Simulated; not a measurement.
# Si3Rh, B3LYP5: a self-consistent calculation at fixed positions

Program: an electronic-structure code (development build), plane waves with its own PAW datasets. The system is an isolated atom, molecule or cluster in a periodic box.

## Input

Lengths are in Å, energies in eV and positions fractional. Keys for the starting density, mixing and convergence are left out.

```yaml
crystal:
  lattice:
    - [14.165564, 0.0, 0.0]
    - [0.0, 15.45409, 0.0]
    - [0.0, 0.0, 14.552735]
  atoms:
    - { symbol: Si, position: [0.420085607, 0.424077254, 0.591090634] }
    - { symbol: Rh, position: [0.525877727, 0.491482878, 0.497970345] }
    - { symbol: Si, position: [0.474512187, 0.614940147, 0.429401511] }
    - { symbol: Si, position: [0.579914393, 0.385059853, 0.408909366] }
kpoints:
  mp_grid: { grid: [1, 1, 1], shift: [0, 0, 0] }
magnetization:
  spin_polarized: false
scf:
  occupations: { method: fermi_dirac }
hamiltonian:
  pseudopotentials: { kind: paw }
  xc: b3lyp5
total_charge: 1
basis:
  ecutwfc: 420
```

## Result

- Free energy: -8312.9530 eV per cell, -2078.2383 eV per atom (its zero depends on the PAW datasets)
- Valence electrons: 28
- k-points at the start of the run: 1
- Spin: not polarised

Electrons near each atom are the smooth valence density's integral over a sphere (radii in Å: Si 1.40, Rh 1.40). The spheres may overlap, only waves up to 11 Å⁻¹ are summed, and the values aren't ionic charges.

| Atom | Electrons |
|---|---|
| Si 1 | 2.80 |
| Rh 2 | 16.50 |
| Si 3 | 2.81 |
| Si 4 | 2.86 |

Long-wave Fourier components of the smooth valence density, as its integral over the cell times exp(-iG·r), in electrons:

| h k l | d, Å | Re | Im |
|---|---|---|---|
| 0 1 0 | 15.454 | -25.0 | -2.54 |
| 0 0 1 | 14.553 | -25.6 | -1.75 |
| 1 0 0 | 14.166 | -25.9 | 2.08 |
| 0 1 1 | 10.595 | 23.7 | 3.12 |
| 0 1 -1 | 10.595 | 22.5 | 0.99 |
| 1 1 0 | 10.442 | 24.2 | 0.03 |
| 1 -1 0 | 10.442 | 22.4 | -3.96 |
| 1 0 1 | 10.151 | 25.4 | -0.46 |
| 1 0 -1 | 10.151 | 22.4 | -3.76 |
| 1 1 1 | 8.484 | -24.2 | -1.74 |
| 1 1 -1 | 8.484 | -20.6 | 2.50 |
| 1 -1 1 | 8.484 | -21.6 | 3.69 |
| 1 -1 -1 | 8.484 | -20.3 | 3.62 |
| 0 2 0 | 7.727 | 18.3 | 4.30 |

This state isn't known to be the ground state.
